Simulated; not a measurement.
# Sr6Zn8, a composed functional: a self-consistent calculation at fixed positions

Program: an electronic-structure code (development build), plane waves with its own PAW datasets. The cell is a known structure type with other elements put in, at an estimated volume. It was generated, and needn't be a real material.

## Input

Lengths are in Å, energies in eV and positions fractional. Keys for the starting density, mixing and convergence are left out.

```yaml
crystal:
  lattice:
    - [-6.897396, 0.0, 2.816356]
    - [0.0, 0.0, 5.632713]
    - [0.0, 8.37913, 2.816356]
  atoms:
    - { symbol: Sr, position: [0.0, 0.25, 0.0] }
    - { symbol: Sr, position: [0.5, 0.5, 0.5] }
    - { symbol: Zn, position: [0.8376, 0.8348, 0.001] }
    - { symbol: Zn, position: [0.1624, 0.6734, 0.999] }
    - { symbol: Zn, position: [0.6624, 0.9224, 0.501] }
    - { symbol: Zn, position: [0.3376, 0.0858, 0.499] }
    - { symbol: Sr, position: [0.5054, 0.1616, 0.164] }
    - { symbol: Sr, position: [0.4946, 0.831, 0.836] }
    - { symbol: Sr, position: [0.9946, 0.917, 0.664] }
    - { symbol: Sr, position: [0.0054, 0.5756, 0.336] }
    - { symbol: Zn, position: [0.316, 0.4301, 0.8462] }
    - { symbol: Zn, position: [0.684, 0.5923, 0.1538] }
    - { symbol: Zn, position: [0.184, 0.9961, 0.3462] }
    - { symbol: Zn, position: [0.816, 0.5263, 0.6538] }
kpoints:
  mp_grid: { grid: [3, 4, 2], shift: [0.5, 0.5, 0.5] }
magnetization:
  spin_polarized: false
scf:
  occupations: { method: fermi_dirac }
  lower_state_search: "off"
hamiltonian:
  pseudopotentials: { kind: paw }
  xc: { exchange: { slater: 0.47, b88: 0.53 }, correlation: pbe }
basis:
  ecutwfc: 420
```

## Result

- Free energy: -47093.7200 eV per cell, -3363.8371 eV per atom (its zero depends on the PAW datasets)
- Energy extrapolated to zero smearing: -47093.5512 eV per cell
- Valence electrons: 156
- k-points at the start of the run: 12
- Spin: not polarised

Electrons near each atom are the smooth valence density's integral over a sphere (radii in Å: Sr 1.40, Zn 1.40). The spheres may overlap, only waves up to 11 Å⁻¹ are summed, and the values aren't ionic charges.

| Atom | Electrons |
|---|---|
| Sr 1 | 8.16 |
| Sr 2 | 8.16 |
| Zn 3 | 11.68 |
| Zn 4 | 11.68 |
| Zn 5 | 11.68 |
| Zn 6 | 11.68 |
| Sr 7 | 8.16 |
| Sr 8 | 8.16 |
| Sr 9 | 8.16 |
| Sr 10 | 8.16 |
| Zn 11 | 11.44 |
| Zn 12 | 11.44 |
| Zn 13 | 11.44 |
| Zn 14 | 11.44 |

Long-wave Fourier components of the smooth valence density, as its integral over the cell times exp(-iG·r), in electrons:

| h k l | d, Å | Re | Im |
|---|---|---|---|
| 1 0 1 | 5.325 | 12.0 | 0.00 |
| 1 0 -1 | 5.325 | 12.0 | 0.00 |
| 0 1 0 | 4.979 | 0.58 | 20.8 |
| 0 1 1 | 4.979 | -20.8 | 0.58 |
| 1 1 0 | 4.979 | -20.8 | 0.58 |
| 1 1 1 | 4.979 | 0.58 | 20.8 |
| 0 0 2 | 4.190 | 26.1 | 0.00 |
| 0 1 2 | 3.812 | 15.4 | 14.1 |
| 0 1 -1 | 3.812 | -14.1 | 15.4 |
| 1 1 2 | 3.812 | -14.1 | 15.4 |
| 1 1 -1 | 3.812 | 15.4 | 14.1 |
| 1 0 2 | 3.581 | 32.5 | 0.01 |
| 1 0 -2 | 3.581 | -32.5 | 0.00 |
| 1 -1 0 | 3.484 | 14.6 | -16.2 |

This state isn't known to be the ground state.
